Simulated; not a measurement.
# B2N2Zr3P3, r2SCAN: a self-consistent calculation at fixed positions

Program: an electronic-structure code (development build), plane waves with its own PAW datasets. The cell is a stack of two films. It was generated, and needn't be a real material.

## Input

Lengths are in Å, energies in eV and positions fractional. Keys for the starting density, mixing and convergence are left out.

```yaml
crystal:
  lattice:
    - [3.111074, -0.016903, 0.017171]
    - [0.032052, -5.807557, -0.093805]
    - [0.04609, 0.132779, 8.203186]
  atoms:
    - { symbol: B, position: [0.028018, 0.514831, 0.193282] }
    - { symbol: B, position: [0.025638, 0.015479, 0.035806] }
    - { symbol: "N", position: [0.997056, 0.000802, 0.201443] }
    - { symbol: "N", position: [0.031457, 0.521816, 0.036196] }
    - { symbol: Zr, position: [0.631375, 0.619769, 0.39115] }
    - { symbol: Zr, position: [0.118931, 0.12659, 0.630465] }
    - { symbol: Zr, position: [0.615518, 0.642897, 0.856275] }
    - { symbol: P, position: [0.64857, 0.133104, 0.403798] }
    - { symbol: P, position: [0.123118, 0.634805, 0.624314] }
    - { symbol: P, position: [0.623568, 0.126629, 0.85764] }
kpoints:
  mp_grid: { grid: [6, 3, 3], shift: [0.5, 0.5, 0.0] }
magnetization:
  spin_polarized: false
scf:
  occupations: { method: fermi_dirac }
  lower_state_search: "off"
hamiltonian:
  pseudopotentials: { kind: paw }
  xc: r2scan
basis:
  ecutwfc: 500
```

## Result

- Free energy: -15946.1987 eV per cell, -1594.6199 eV per atom (its zero depends on the PAW datasets)
- Energy extrapolated to zero smearing: -15946.1222 eV per cell
- Valence electrons: 67
- k-points at the start of the run: 27
- Spin: not polarised

Electrons near each atom are the smooth valence density's integral over a sphere (radii in Å: B 1.15, N 1.02, Zr 1.40, P 1.39). The spheres may overlap, only waves up to 11 Å⁻¹ are summed, and the values aren't ionic charges.

| Atom | Electrons |
|---|---|
| B 1 | 3.82 |
| B 2 | 3.35 |
| N 3 | 4.94 |
| N 4 | 5.19 |
| Zr 5 | 10.30 |
| Zr 6 | 10.48 |
| Zr 7 | 10.20 |
| P 8 | 4.70 |
| P 9 | 5.13 |
| P 10 | 4.93 |

Long-wave Fourier components of the smooth valence density, as its integral over the cell times exp(-iG·r), in electrons:

| h k l | d, Å | Re | Im |
|---|---|---|---|
| 0 0 1 | 8.200 | -3.34 | 4.70 |
| 0 1 0 | 5.805 | -3.58 | 5.04 |
| 0 1 -1 | 4.812 | -4.85 | 1.31 |
| 0 1 1 | 4.667 | -1.06 | 4.69 |
| 0 0 2 | 4.100 | 0.19 | 3.73 |
| 0 1 -2 | 3.401 | 5.38 | 9.38 |
| 0 1 2 | 3.299 | -13.0 | -9.22 |
| 1 0 0 | 3.111 | 4.63 | 4.77 |
| 1 0 1 | 2.920 | 5.31 | -1.49 |
| 0 2 0 | 2.902 | 7.70 | -23.6 |
| 1 0 -1 | 2.898 | -0.10 | 4.21 |
| 0 2 -1 | 2.764 | -1.02 | 11.5 |
| 1 1 0 | 2.755 | 0.22 | -10.3 |
| 0 0 3 | 2.733 | 1.32 | 0.71 |

This state isn't known to be the ground state.
